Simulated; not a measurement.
# Ga3Pt5, r2SCAN: a self-consistent calculation at fixed positions

Program: an electronic-structure code (development build), plane waves with its own PAW datasets. The cell is a known structure type with other elements put in, then strained and with its atoms displaced. It was generated, and needn't be a real material.

## Input

Lengths are in Å, energies in eV and positions fractional. Keys for the starting density, mixing and convergence are left out.

```yaml
crystal:
  lattice:
    - [3.894655, 3.607411, 0.073198]
    - [3.952886, -3.670267, -0.060138]
    - [-0.00642, -0.070754, -3.859947]
  atoms:
    - { symbol: Ga, position: [0.244936, 0.248653, 0.523151] }
    - { symbol: Ga, position: [0.743036, 0.753449, 0.504753] }
    - { symbol: Pt, position: [0.514494, 0.983839, 0.004541] }
    - { symbol: Pt, position: [0.996408, 0.488889, 0.998866] }
    - { symbol: Pt, position: [0.505067, 0.47779, 0.031568] }
    - { symbol: Ga, position: [0.991495, 0.001631, 0.005971] }
    - { symbol: Pt, position: [0.227877, 0.770985, 0.514601] }
    - { symbol: Pt, position: [0.774287, 0.221204, 0.502273] }
kpoints:
  mp_grid: { grid: [4, 4, 5], shift: [0.0, 0.0, 0.0] }
magnetization:
  spin_polarized: false
scf:
  occupations: { method: tetrahedron }
  lower_state_search: "off"
hamiltonian:
  pseudopotentials: { kind: paw }
  xc: r2scan
basis:
  ecutwfc: 500
```

## Result

- Free energy: -74058.3479 eV per cell, -9257.2935 eV per atom (its zero depends on the PAW datasets)
- Valence electrons: 129
- k-points at the start of the run: 42
- Spin: not polarised

Electrons near each atom are the smooth valence density's integral over a sphere (radii in Å: Ga 1.40, Pt 1.40). The spheres may overlap, only waves up to 11 Å⁻¹ are summed, and the values aren't ionic charges.

| Atom | Electrons |
|---|---|
| Ga 1 | 12.44 |
| Ga 2 | 12.50 |
| Pt 3 | 17.38 |
| Pt 4 | 17.37 |
| Pt 5 | 17.30 |
| Ga 6 | 12.64 |
| Pt 7 | 17.30 |
| Pt 8 | 17.43 |

Long-wave Fourier components of the smooth valence density, as its integral over the cell times exp(-iG·r), in electrons:

| h k l | d, Å | Re | Im |
|---|---|---|---|
| 0 1 0 | 5.378 | 1.29 | -1.63 |
| 1 0 0 | 5.292 | 0.46 | 2.77 |
| 1 1 0 | 3.923 | 3.03 | 0.35 |
| 0 0 1 | 3.858 | 2.86 | -0.08 |
| 1 -1 0 | 3.637 | -6.92 | 3.17 |
| 0 1 1 | 3.172 | -5.77 | 0.23 |
| 1 0 -1 | 3.162 | -7.13 | -0.48 |
| 0 1 -1 | 3.099 | -5.46 | -3.04 |
| 1 0 1 | 3.075 | -2.84 | 4.46 |
| 1 1 -1 | 2.756 | -4.68 | 3.13 |
| 1 1 1 | 2.746 | -4.06 | -1.94 |
| 1 -1 -1 | 2.696 | 0.36 | 1.43 |
| 0 2 0 | 2.689 | 1.60 | 5.20 |
| 2 0 0 | 2.646 | 1.82 | -2.06 |

This state isn't known to be the ground state.
